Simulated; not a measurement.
# Si2Ru2I, RPBE: a self-consistent calculation at fixed positions

Program: an electronic-structure code (development build), plane waves with its own PAW datasets. The cell is a known structure type with other elements put in, at an estimated volume. It was generated, and needn't be a real material.

## Input

Lengths are in Å, energies in eV and positions fractional. Keys for the starting density, mixing and convergence are left out.

```yaml
crystal:
  lattice:
    - [0.0, 4.298617, 0.0]
    - [4.298617, 0.0, 0.0]
    - [2.149308, 2.149308, -5.238739]
  atoms:
    - { symbol: Si, position: [0.378, 0.378, 0.244] }
    - { symbol: Si, position: [0.622, 0.622, 0.756] }
    - { symbol: Ru, position: [0.75, 0.25, 0.5] }
    - { symbol: Ru, position: [0.25, 0.75, 0.5] }
    - { symbol: I, position: [0.0, 0.0, 0.0] }
kpoints:
  mp_grid: { grid: [5, 5, 4], shift: [0.0, 0.0, 0.0] }
magnetization:
  spin_polarized: false
scf:
  occupations: { method: fermi_dirac }
  lower_state_search: "off"
hamiltonian:
  pseudopotentials: { kind: paw }
  xc: rpbe
basis:
  ecutwfc: 420
```

## Result

- Free energy: -20570.7227 eV per cell, -4114.1445 eV per atom (its zero depends on the PAW datasets)
- Energy extrapolated to zero smearing: -20570.6656 eV per cell
- Valence electrons: 57
- k-points at the start of the run: 33
- Spin: not polarised

Electrons near each atom are the smooth valence density's integral over a sphere (radii in Å: Si 1.40, Ru 1.40, I 1.40). The spheres may overlap, only waves up to 11 Å⁻¹ are summed, and the values aren't ionic charges.

| Atom | Electrons |
|---|---|
| Si 1 | 3.41 |
| Si 2 | 3.41 |
| Ru 3 | 15.05 |
| Ru 4 | 15.05 |
| I 5 | 14.92 |

Long-wave Fourier components of the smooth valence density, as its integral over the cell times exp(-iG·r), in electrons:

| h k l | d, Å | Re | Im |
|---|---|---|---|
| 0 0 1 | 5.239 | -12.7 | 0.00 |
| 0 1 0 | 3.977 | 9.51 | 0.00 |
| 0 1 1 | 3.977 | 9.51 | 0.00 |
| 1 0 0 | 3.977 | 9.51 | 0.00 |
| 1 0 1 | 3.977 | 9.51 | 0.00 |
| 1 -1 0 | 3.040 | -7.23 | 0.00 |
| 1 1 1 | 3.040 | -7.24 | 0.00 |
| 0 1 2 | 2.711 | 10.2 | 0.00 |
| 0 1 -1 | 2.711 | 10.2 | 0.00 |
| 1 0 2 | 2.711 | 10.2 | 0.00 |
| 1 0 -1 | 2.711 | 10.2 | 0.00 |
| 1 1 0 | 2.629 | 25.8 | 0.00 |
| 1 1 2 | 2.629 | 25.8 | 0.00 |
| 1 -1 1 | 2.629 | 25.8 | 0.00 |

This state isn't known to be the ground state.
